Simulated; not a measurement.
# Sr2H2Br2, r2SCAN: a self-consistent calculation at fixed positions

Program: an electronic-structure code (development build), plane waves with its own PAW datasets. The cell matches entry 9009182 of the Crystallography Open Database, at 1.033 times its volume per atom.

## Input

Lengths are in Å, energies in eV and positions fractional. Keys for the starting density, mixing and convergence are left out.

```yaml
crystal:
  lattice:
    - [4.300481, 0.0, 0.0]
    - [0.0, 4.300481, 0.0]
    - [0.0, 0.0, 7.369653]
  atoms:
    - { symbol: Sr, position: [0.0, 0.5, 0.155] }
    - { symbol: Sr, position: [0.5, 0.0, 0.845] }
    - { symbol: H, position: [0.0, 0.0, 0.0] }
    - { symbol: H, position: [0.5, 0.5, 0.0] }
    - { symbol: Br, position: [0.0, 0.5, 0.68] }
    - { symbol: Br, position: [0.5, 0.0, 0.32] }
kpoints:
  mp_grid: { grid: [4, 4, 3], shift: [0.5, 0.5, 0.5] }
magnetization:
  spin_polarized: false
scf:
  occupations: { method: fermi_dirac, width: 0.0266 }
  lower_state_search: "off"
hamiltonian:
  pseudopotentials: { kind: paw }
  xc: r2scan
basis:
  ecutwfc: 500
```

## Result

- Free energy: -12737.2860 eV per cell, -2122.8810 eV per atom (its zero depends on the PAW datasets)
- Energy extrapolated to zero smearing: -12737.2860 eV per cell
- Valence electrons: 36
- k-points at the start of the run: 6
- Spin: not polarised

Electrons near each atom are the smooth valence density's integral over a sphere (radii in Å: Sr 1.40, H 0.66, Br 1.40). The spheres may overlap, only waves up to 11 Å⁻¹ are summed, and the values aren't ionic charges.

| Atom | Electrons |
|---|---|
| Sr 1 | 8.00 |
| Sr 2 | 8.00 |
| H 3 | 0.69 |
| H 4 | 0.69 |
| Br 5 | 6.13 |
| Br 6 | 6.13 |

Long-wave Fourier components of the smooth valence density, as its integral over the cell times exp(-iG·r), in electrons:

| h k l | d, Å | Re | Im |
|---|---|---|---|
| 0 0 1 | 7.370 | 6.30 | 0.00 |
| 0 1 1 | 3.714 | 0.00 | 2.17 |
| 0 1 -1 | 3.714 | 0.00 | -2.17 |
| 1 0 1 | 3.714 | 0.00 | -2.17 |
| 1 0 -1 | 3.714 | 0.00 | 2.17 |
| 0 0 2 | 3.685 | -7.30 | 0.00 |
| 1 1 0 | 3.041 | -13.6 | 0.00 |
| 1 -1 0 | 3.041 | -13.6 | 0.00 |
| 1 1 1 | 2.811 | -1.08 | 0.00 |
| 1 1 -1 | 2.811 | -1.08 | 0.00 |
| 1 -1 1 | 2.811 | -1.08 | 0.00 |
| 1 -1 -1 | 2.811 | -1.08 | 0.00 |
| 0 1 2 | 2.798 | 0.00 | 11.8 |
| 0 1 -2 | 2.798 | 0.00 | -11.8 |

This state isn't known to be the ground state.
